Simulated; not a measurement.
# Co2La2O4, a composed functional: a self-consistent calculation at fixed positions

Program: an electronic-structure code (development build), plane waves with its own PAW datasets. The cell is a known structure type with other elements put in, at an estimated volume. It was generated, and needn't be a real material.

## Input

Lengths are in Å, energies in eV and positions fractional. Keys for the starting density, mixing and convergence are left out.

```yaml
crystal:
  lattice:
    - [1.632493, 0.942522, 5.503416]
    - [4.897479, -0.942522, -5.503416]
    - [1.632493, -2.827566, 0.0]
  atoms:
    - { symbol: Co, position: [0.0, 0.0, 0.0], spin: -3.0 }
    - { symbol: Co, position: [0.5, 0.5, 0.0], spin: 3.0 }
    - { symbol: La, position: [0.0, 0.5, 0.5], spin: 0.0 }
    - { symbol: La, position: [0.5, 0.0, 0.5], spin: 0.0 }
    - { symbol: O, position: [0.48, 0.76, 0.24], spin: 0.0 }
    - { symbol: O, position: [0.98, 0.26, 0.24], spin: 0.0 }
    - { symbol: O, position: [0.02, 0.74, 0.76], spin: 0.0 }
    - { symbol: O, position: [0.52, 0.24, 0.76], spin: 0.0 }
kpoints:
  mp_grid: { grid: [4, 4, 6], shift: [0.0, 0.5, 0.5] }
magnetization:
  spin_polarized: true
scf:
  occupations: { method: fermi_dirac }
hamiltonian:
  pseudopotentials: { kind: paw }
  xc: { exchange: r2scan, correlation: pbesol }
basis:
  ecutwfc: 500
```

## Result

- Free energy: -25103.8908 eV per cell, -3137.9864 eV per atom (its zero depends on the PAW datasets)
- Energy extrapolated to zero smearing: -25103.8906 eV per cell
- Valence electrons: 80
- k-points at the start of the run: 48
- Spin: collinear
- Total spin moment of the cell: about 0.0 μB

Electrons near each atom are the smooth valence density's integral over a sphere (radii in Å: Co 1.39, La 1.40, O 0.95). The spheres may overlap, only waves up to 11 Å⁻¹ are summed, and the values aren't ionic charges. The spin moments are the program's own, from other spheres that don't overlap.

| Atom | Electrons | Spin moment, μB |
|---|---|---|
| Co 1 | 15.99 | -1.95 |
| Co 2 | 15.99 | 1.95 |
| La 3 | 8.76 | -0.01 |
| La 4 | 8.76 | 0.01 |
| O 5 | 5.81 | 0.01 |
| O 6 | 5.81 | -0.01 |
| O 7 | 5.81 | -0.01 |
| O 8 | 5.81 | 0.01 |

Long-wave Fourier components of the smooth valence density, as its integral over the cell times exp(-iG·r), in electrons:

| h k l | d, Å | Re | Im |
|---|---|---|---|
| 1 -1 0 | 5.503 | 10.7 | 0.00 |
| 0 0 1 | 2.787 | 18.1 | 0.00 |
| 0 2 1 | 2.787 | 18.1 | 0.00 |
| 1 1 0 | 2.787 | 18.1 | 0.00 |
| 2 -2 0 | 2.752 | 15.3 | 0.00 |
| 1 1 1 | 2.675 | 13.7 | 0.00 |
| 1 -1 -1 | 2.675 | 13.7 | 0.00 |
| 0 2 0 | 2.675 | 13.7 | 0.00 |
| 1 -3 -1 | 2.333 | 41.0 | 0.00 |
| 1 -1 1 | 2.333 | 41.0 | 0.00 |
| 2 0 0 | 2.333 | 41.0 | 0.00 |
| 2 0 1 | 2.148 | 21.2 | 0.00 |
| 2 -2 -1 | 2.148 | 21.2 | 0.00 |
| 1 -3 0 | 2.148 | 21.2 | 0.00 |

This state isn't known to be the ground state.
